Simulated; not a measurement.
# ErS2Rb, a composed functional: a self-consistent calculation at fixed positions

Program: an electronic-structure code (development build), plane waves with its own PAW datasets. The cell is a known structure type with other elements put in, at an estimated volume. It was generated, and needn't be a real material.

## Input

Lengths are in Å, energies in eV and positions fractional. Keys for the starting density, mixing and convergence are left out.

```yaml
crystal:
  lattice:
    - [1.994789, 3.455069, 0.0]
    - [-1.994789, 3.455069, 0.0]
    - [0.0, -2.303379, 7.609958]
  atoms:
    - { symbol: Er, position: [0.5, 0.5, 0.5] }
    - { symbol: S, position: [0.2303, 0.2303, 0.6909] }
    - { symbol: S, position: [0.7697, 0.7697, 0.3091] }
    - { symbol: Rb, position: [0.0, 0.0, 0.0] }
kpoints:
  mp_grid: { grid: [5, 5, 3], shift: [0.0, 0.0, 0.5] }
magnetization:
  spin_polarized: false
scf:
  occupations: { method: fermi_dirac }
  lower_state_search: "off"
hamiltonian:
  pseudopotentials: { kind: paw }
  xc: { exchange: { slater: 0.12, pbe: 0.88 }, correlation: lyp }
basis:
  ecutwfc: 420
```

## Result

- Free energy: -17091.5444 eV per cell, -4272.8861 eV per atom (its zero depends on the PAW datasets)
- Energy extrapolated to zero smearing: -17091.2654 eV per cell
- Valence electrons: 43
- k-points at the start of the run: 24
- Spin: not polarised

Electrons near each atom are the smooth valence density's integral over a sphere (radii in Å: Er 1.40, S 1.32, Rb 1.40). The spheres may overlap, only waves up to 11 Å⁻¹ are summed, and the values aren't ionic charges.

| Atom | Electrons |
|---|---|
| Er 1 | 19.99 |
| S 2 | 5.38 |
| S 3 | 5.38 |
| Rb 4 | 7.48 |

Long-wave Fourier components of the smooth valence density, as its integral over the cell times exp(-iG·r), in electrons:

| h k l | d, Å | Re | Im |
|---|---|---|---|
| 0 0 1 | 7.610 | -16.4 | 0.00 |
| 0 0 2 | 3.805 | 16.3 | 0.00 |
| 0 1 0 | 3.416 | -9.95 | 0.00 |
| 1 0 0 | 3.416 | -9.95 | 0.00 |
| 1 1 -1 | 3.416 | -9.95 | 0.00 |
| 0 1 -1 | 3.307 | 14.0 | 0.00 |
| 1 0 -1 | 3.307 | 14.0 | 0.00 |
| 1 1 0 | 3.307 | 13.9 | 0.00 |
| 0 1 1 | 2.956 | 23.1 | 0.00 |
| 1 0 1 | 2.956 | 23.1 | 0.00 |
| 1 1 -2 | 2.956 | 23.1 | 0.00 |
| 0 1 -2 | 2.755 | -7.34 | 0.00 |
| 1 0 -2 | 2.755 | -7.34 | 0.00 |
| 1 1 1 | 2.755 | -7.34 | 0.00 |

This state isn't known to be the ground state.
